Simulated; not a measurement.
# Ge2YbRh2, PBE: a self-consistent calculation at fixed positions

Program: an electronic-structure code (development build), plane waves with its own PAW datasets. The cell matches entry 1538027 of the Crystallography Open Database, at 0.995 times its volume per atom.

## Input

Lengths are in Å, energies in eV and positions fractional. Keys for the starting density, mixing and convergence are left out.

```yaml
crystal:
  lattice:
    - [0.0, 4.054838, 0.0]
    - [4.054838, 0.0, 0.0]
    - [2.027419, 2.027419, -5.023627]
  atoms:
    - { symbol: Ge, position: [0.375, 0.375, 0.25] }
    - { symbol: Ge, position: [0.625, 0.625, 0.75] }
    - { symbol: Yb, position: [0.0, 0.0, 0.0] }
    - { symbol: Rh, position: [0.75, 0.25, 0.5] }
    - { symbol: Rh, position: [0.25, 0.75, 0.5] }
kpoints:
  mp_grid: { grid: [5, 5, 4], shift: [0.0, 0.0, 0.5] }
magnetization:
  spin_polarized: false
scf:
  occupations: { method: fermi_dirac }
  lower_state_search: "off"
hamiltonian:
  pseudopotentials: { kind: paw }
  xc: pbe
basis:
  ecutwfc: 420
```

## Result

- Free energy: -35194.6186 eV per cell, -7038.9237 eV per atom (its zero depends on the PAW datasets)
- Energy extrapolated to zero smearing: -35194.5460 eV per cell
- Valence electrons: 86
- k-points at the start of the run: 30
- Spin: not polarised

Electrons near each atom are the smooth valence density's integral over a sphere (radii in Å: Ge 1.40, Yb 1.40, Rh 1.40). The spheres may overlap, only waves up to 11 Å⁻¹ are summed, and the values aren't ionic charges.

| Atom | Electrons |
|---|---|
| Ge 1 | 13.60 |
| Ge 2 | 13.60 |
| Yb 3 | 22.06 |
| Rh 4 | 16.60 |
| Rh 5 | 16.60 |

Long-wave Fourier components of the smooth valence density, as its integral over the cell times exp(-iG·r), in electrons:

| h k l | d, Å | Re | Im |
|---|---|---|---|
| 0 0 1 | 5.024 | -8.12 | 0.00 |
| 0 1 0 | 3.760 | 3.13 | 0.00 |
| 0 1 1 | 3.760 | 3.13 | 0.00 |
| 1 0 0 | 3.760 | 3.13 | 0.00 |
| 1 0 1 | 3.760 | 3.13 | 0.00 |
| 1 1 1 | 2.867 | 14.2 | 0.00 |
| 1 -1 0 | 2.867 | 14.2 | 0.00 |
| 0 1 2 | 2.582 | 27.3 | 0.00 |
| 0 1 -1 | 2.582 | 27.3 | 0.00 |
| 1 0 2 | 2.582 | 27.3 | 0.00 |
| 1 0 -1 | 2.582 | 27.3 | 0.00 |
| 0 0 2 | 2.512 | 15.1 | 0.00 |
| 1 1 0 | 2.490 | 32.3 | 0.00 |
| 1 1 2 | 2.490 | 32.3 | 0.00 |

This state isn't known to be the ground state.
